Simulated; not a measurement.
# CH4, r2SCAN: a self-consistent calculation at fixed positions

Program: an electronic-structure code (development build), plane waves with its own PAW datasets. The system is an isolated atom, molecule or cluster in a periodic box.

## Input

Lengths are in Å, energies in eV and positions fractional. Keys for the starting density, mixing and convergence are left out.

```yaml
crystal:
  lattice:
    - [11.561878, 0.0, 0.0]
    - [0.0, 11.168847, 0.0]
    - [0.0, 0.0, 11.512049]
  atoms:
    - { symbol: C, position: [0.502536573, 0.51712006, 0.485032208] }
    - { symbol: H, position: [0.543583905, 0.43905324, 0.481829373] }
    - { symbol: H, position: [0.424128191, 0.54092093, 0.443149598] }
    - { symbol: H, position: [0.519906255, 0.56094676, 0.574035998] }
    - { symbol: H, position: [0.575871809, 0.559740004, 0.425964002] }
kpoints:
  mp_grid: { grid: [1, 1, 1], shift: [0.0, 0.0, 0.0] }
magnetization:
  spin_polarized: false
scf:
  occupations: { method: fixed }
  lower_state_search: "off"
hamiltonian:
  pseudopotentials: { kind: paw }
  xc: r2scan
basis:
  ecutwfc: 500
```

## Result

- Free energy: -315.9150 eV per cell, -63.1830 eV per atom (its zero depends on the PAW datasets)
- Valence electrons: 8
- k-points at the start of the run: 1
- Spin: not polarised

Electrons near each atom are the smooth valence density's integral over a sphere (radii in Å: C 1.06, H 0.66). The spheres may overlap, only waves up to 11 Å⁻¹ are summed, and the values aren't ionic charges.

| Atom | Electrons |
|---|---|
| C 1 | 4.58 |
| H 2 | 1.00 |
| H 3 | 0.90 |
| H 4 | 0.80 |
| H 5 | 0.78 |

Long-wave Fourier components of the smooth valence density, as its integral over the cell times exp(-iG·r), in electrons:

| h k l | d, Å | Re | Im |
|---|---|---|---|
| 1 0 0 | 11.562 | -7.50 | 0.43 |
| 0 0 1 | 11.512 | -7.45 | -0.80 |
| 0 1 0 | 11.169 | -7.46 | 1.01 |
| 1 0 1 | 8.158 | 7.03 | 0.32 |
| 1 0 -1 | 8.158 | 6.96 | -1.09 |
| 1 1 0 | 8.033 | 6.96 | -1.30 |
| 1 -1 0 | 8.033 | 7.03 | 0.55 |
| 0 1 1 | 8.016 | 7.05 | -0.15 |
| 0 1 -1 | 8.016 | 6.87 | -1.65 |
| 1 1 1 | 6.588 | -6.61 | 0.51 |
| 1 1 -1 | 6.588 | -6.43 | 1.81 |
| 1 -1 1 | 6.588 | -6.52 | -1.16 |
| 1 -1 -1 | 6.588 | -6.59 | 0.18 |
| 2 0 0 | 5.781 | 6.17 | -0.77 |

This state isn't known to be the ground state.
